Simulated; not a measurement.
# CoCs2F6, r2SCAN: a self-consistent calculation at fixed positions

Program: an electronic-structure code (development build), plane waves with its own PAW datasets. The cell is a known structure type with other elements put in, at an estimated volume. It was generated, and needn't be a real material.

## Input

Lengths are in Å, energies in eV and positions fractional. Keys for the starting density, mixing and convergence are left out.

```yaml
crystal:
  lattice:
    - [0.0, 4.45877467, 4.45877467]
    - [4.45877467, 0.0, 4.45877467]
    - [4.45877467, 4.45877467, 0.0]
  atoms:
    - { symbol: Co, position: [0.0, 0.0, 0.0], spin: 5.0 }
    - { symbol: Cs, position: [0.25, 0.25, 0.25] }
    - { symbol: Cs, position: [0.75, 0.75, 0.75] }
    - { symbol: F, position: [0.796967836, 0.203032164, 0.203032164] }
    - { symbol: F, position: [0.203032164, 0.796967836, 0.796967836] }
    - { symbol: F, position: [0.203032164, 0.796967836, 0.203032164] }
    - { symbol: F, position: [0.796967836, 0.203032164, 0.796967836] }
    - { symbol: F, position: [0.203032164, 0.203032164, 0.796967836] }
    - { symbol: F, position: [0.796967836, 0.796967836, 0.203032164] }
kpoints:
  mp_grid: { grid: [4, 4, 4], shift: [0.0, 0.0, 0.0] }
magnetization:
  spin_polarized: true
scf:
  occupations: { method: fermi_dirac, width: 0.015 }
hamiltonian:
  pseudopotentials: { kind: paw }
  xc: r2scan
basis:
  ecutwfc: 500
```

## Result

- Free energy: -21367.7682 eV per cell, -2374.1965 eV per atom (its zero depends on the PAW datasets)
- Energy extrapolated to zero smearing: -21367.7682 eV per cell
- Valence electrons: 77
- k-points at the start of the run: 36 (the crystal's symmetry wasn't imposed)
- Spin: collinear
- Total spin moment of the cell: about 1.0 μB

Electrons near each atom are the smooth valence density's integral over a sphere (radii in Å: Co 1.39, Cs 1.40, F 0.96). The spheres may overlap, only waves up to 11 Å⁻¹ are summed, and the values aren't ionic charges. The spin moments are the program's own, from other spheres that don't overlap.

| Atom | Electrons | Spin moment, μB |
|---|---|---|
| Co 1 | 18.46 | 0.84 |
| Cs 2 | 6.68 | 0.00 |
| Cs 3 | 6.68 | 0.00 |
| F 4 | 6.71 | 0.01 |
| F 5 | 6.71 | 0.01 |
| F 6 | 6.71 | 0.01 |
| F 7 | 6.71 | 0.01 |
| F 8 | 6.71 | 0.01 |
| F 9 | 6.71 | 0.01 |

Long-wave Fourier components of the smooth valence density, as its integral over the cell times exp(-iG·r), in electrons:

| h k l | d, Å | Re | Im |
|---|---|---|---|
| 0 0 1 | 5.149 | 26.1 | 0.00 |
| 0 1 0 | 5.149 | 26.1 | 0.00 |
| 1 0 0 | 5.149 | 26.1 | 0.00 |
| 1 1 1 | 5.149 | 26.1 | 0.00 |
| 0 1 1 | 4.459 | 18.5 | 0.00 |
| 1 0 1 | 4.459 | 18.5 | 0.00 |
| 1 1 0 | 4.459 | 18.5 | 0.00 |
| 1 2 1 | 3.153 | 11.6 | 0.00 |
| 2 1 1 | 3.153 | 11.6 | 0.00 |
| 0 1 -1 | 3.153 | 11.6 | 0.00 |
| 1 0 -1 | 3.153 | 11.6 | 0.00 |
| 1 1 2 | 3.153 | 11.6 | 0.00 |
| 1 -1 0 | 3.153 | 11.6 | 0.00 |
| 0 1 2 | 2.689 | 9.55 | 0.00 |

This state isn't known to be the ground state.
